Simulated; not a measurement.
# Pd5Be2Al, r2SCAN: a self-consistent calculation at fixed positions

Program: an electronic-structure code (development build), plane waves with its own PAW datasets. The cell is a known structure type with other elements put in, at an estimated volume. It was generated, and needn't be a real material.

## Input

Lengths are in Å, energies in eV and positions fractional. Keys for the starting density, mixing and convergence are left out.

```yaml
crystal:
  lattice:
    - [0.0, 3.370917, 0.0]
    - [3.370917, 0.0, 0.0]
    - [1.685459, 1.685459, -8.135707]
  atoms:
    - { symbol: Pd, position: [0.0, 0.0, 0.0] }
    - { symbol: Be, position: [0.18277, 0.18277, 0.63446] }
    - { symbol: Be, position: [0.81723, 0.81723, 0.36554] }
    - { symbol: Pd, position: [0.58894, 0.08894, 0.82212] }
    - { symbol: Pd, position: [0.08894, 0.58894, 0.82212] }
    - { symbol: Pd, position: [0.41106, 0.91106, 0.17788] }
    - { symbol: Pd, position: [0.91106, 0.41106, 0.17788] }
    - { symbol: Al, position: [0.5, 0.5, 0.0] }
kpoints:
  mp_grid: { grid: [5, 5, 3], shift: [0.0, 0.0, 0.5] }
magnetization:
  spin_polarized: false
scf:
  occupations: { method: fermi_dirac }
  lower_state_search: "off"
hamiltonian:
  pseudopotentials: { kind: paw }
  xc: r2scan
basis:
  ecutwfc: 500
```

## Result

- Free energy: -35637.4525 eV per cell, -4454.6816 eV per atom (its zero depends on the PAW datasets)
- Energy extrapolated to zero smearing: -35637.3950 eV per cell
- Valence electrons: 97
- k-points at the start of the run: 24
- Spin: not polarised

Electrons near each atom are the smooth valence density's integral over a sphere (radii in Å: Pd 1.40, Be 1.31, Al 1.40). The spheres may overlap, only waves up to 11 Å⁻¹ are summed, and the values aren't ionic charges.

| Atom | Electrons |
|---|---|
| Pd 1 | 20.12 |
| Be 2 | 1.99 |
| Be 3 | 1.99 |
| Pd 4 | 18.98 |
| Pd 5 | 18.98 |
| Pd 6 | 18.98 |
| Pd 7 | 18.98 |
| Al 8 | 5.34 |

Long-wave Fourier components of the smooth valence density, as its integral over the cell times exp(-iG·r), in electrons:

| h k l | d, Å | Re | Im |
|---|---|---|---|
| 0 0 1 | 8.136 | 46.6 | 0.00 |
| 0 0 2 | 4.068 | -19.7 | 0.00 |
| 0 1 0 | 3.301 | 12.2 | 0.00 |
| 1 0 0 | 3.301 | 12.2 | 0.00 |
| 0 1 1 | 3.301 | 12.2 | 0.00 |
| 1 0 1 | 3.301 | 12.2 | 0.00 |
| 0 1 -1 | 2.863 | 9.92 | 0.00 |
| 0 1 2 | 2.863 | 9.92 | 0.00 |
| 1 0 2 | 2.863 | 9.92 | 0.00 |
| 1 0 -1 | 2.863 | 9.92 | 0.00 |
| 0 0 3 | 2.712 | -29.9 | 0.00 |
| 1 -1 0 | 2.384 | -27.6 | 0.00 |
| 1 1 1 | 2.384 | -27.6 | 0.00 |
| 0 1 3 | 2.341 | 9.24 | 0.00 |

This state isn't known to be the ground state.
